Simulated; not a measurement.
# Pt6Tm2, PBE with spin-orbit coupling: a self-consistent calculation at fixed positions

Program: an electronic-structure code (development build), plane waves with its own PAW datasets. The cell is a known structure type with other elements put in, at an estimated volume. It was generated, and needn't be a real material.

## Input

Lengths are in Å, energies in eV and positions fractional. Keys for the starting density, mixing and convergence are left out.

```yaml
crystal:
  lattice:
    - [4.13738869, 4.13738869, 0.0]
    - [4.13738869, -4.13738869, 0.0]
    - [0.0, 0.0, 4.13738869]
  atoms:
    - { symbol: Pt, position: [0.25, 0.75, 0.5] }
    - { symbol: Pt, position: [0.75, 0.25, 0.5] }
    - { symbol: Pt, position: [0.25, 0.25, 0.5] }
    - { symbol: Pt, position: [0.75, 0.75, 0.5] }
    - { symbol: Pt, position: [0.0, 0.5, 0.0] }
    - { symbol: Pt, position: [0.5, 0.0, 0.0] }
    - { symbol: Tm, position: [0.0, 0.0, 0.0], spin: 2, spin_axis: [0.70711, 0.70711, 0.0] }
    - { symbol: Tm, position: [0.5, 0.5, 0.0], spin: 2, spin_axis: [0.70711, 0.70711, 0.0] }
kpoints:
  mp_grid: { grid: [3, 3, 4], shift: [0.0, 0.0, 0.5] }
magnetization:
  noncollinear: true
  spin_orbit: true
scf:
  occupations: { method: fermi_dirac }
hamiltonian:
  pseudopotentials: { kind: paw_fr }
  xc: pbe
basis:
  ecutwfc: 420
```

## Result

- Free energy: -101206.1741 eV per cell, -12650.7718 eV per atom (its zero depends on the PAW datasets)
- Energy extrapolated to zero smearing: -101205.8933 eV per cell
- Valence electrons: 154
- k-points at the start of the run: 8
- Spin: spinor wavefunctions
- Total spin moment of the cell: about (2.0, 2.0, 0.0) μB

Electrons near each atom are the smooth valence density's integral over a sphere (radii in Å: Pt 1.40, Tm 1.40). The spheres may overlap, only waves up to 11 Å⁻¹ are summed, and the values aren't ionic charges. The spin moments are the program's own, under a smooth weight round each atom that overlaps its neighbours', so an atom can show some of a neighbour's spin and they needn't add up to the total.

| Atom | Electrons | Spin moment (x, y, z), μB |
|---|---|---|
| Pt 1 | 16.94 | 0.02, 0.02, 0.00 |
| Pt 2 | 16.94 | 0.02, 0.02, 0.00 |
| Pt 3 | 16.94 | 0.02, 0.02, 0.00 |
| Pt 4 | 16.94 | 0.02, 0.02, 0.00 |
| Pt 5 | 16.95 | 0.02, 0.02, 0.00 |
| Pt 6 | 16.95 | 0.02, 0.02, 0.00 |
| Tm 7 | 20.98 | 0.92, 0.92, 0.00 |
| Tm 8 | 20.98 | 0.92, 0.92, 0.00 |

Long-wave Fourier components of the smooth valence density, as its integral over the cell times exp(-iG·r), in electrons:

| h k l | d, Å | Re | Im |
|---|---|---|---|
| 0 0 1 | 4.137 | 9.38 | 0.00 |
| 1 1 0 | 4.137 | 9.36 | 0.00 |
| 1 -1 0 | 4.137 | 9.36 | 0.00 |
| 0 2 0 | 2.926 | 9.71 | 0.00 |
| 1 1 1 | 2.926 | 9.72 | 0.00 |
| 1 1 -1 | 2.926 | 9.72 | 0.00 |
| 1 -1 1 | 2.926 | 9.72 | 0.00 |
| 1 -1 -1 | 2.926 | 9.72 | 0.00 |
| 2 0 0 | 2.926 | 9.72 | 0.00 |
| 0 2 1 | 2.389 | 76.9 | 0.00 |
| 0 2 -1 | 2.389 | 76.9 | 0.00 |
| 2 0 1 | 2.389 | 76.9 | 0.00 |
| 2 0 -1 | 2.389 | 76.9 | 0.00 |
| 0 0 2 | 2.069 | 64.1 | 0.00 |

This state isn't known to be the ground state. An open f shell has many self-consistent states, and a run often ends in a higher one.
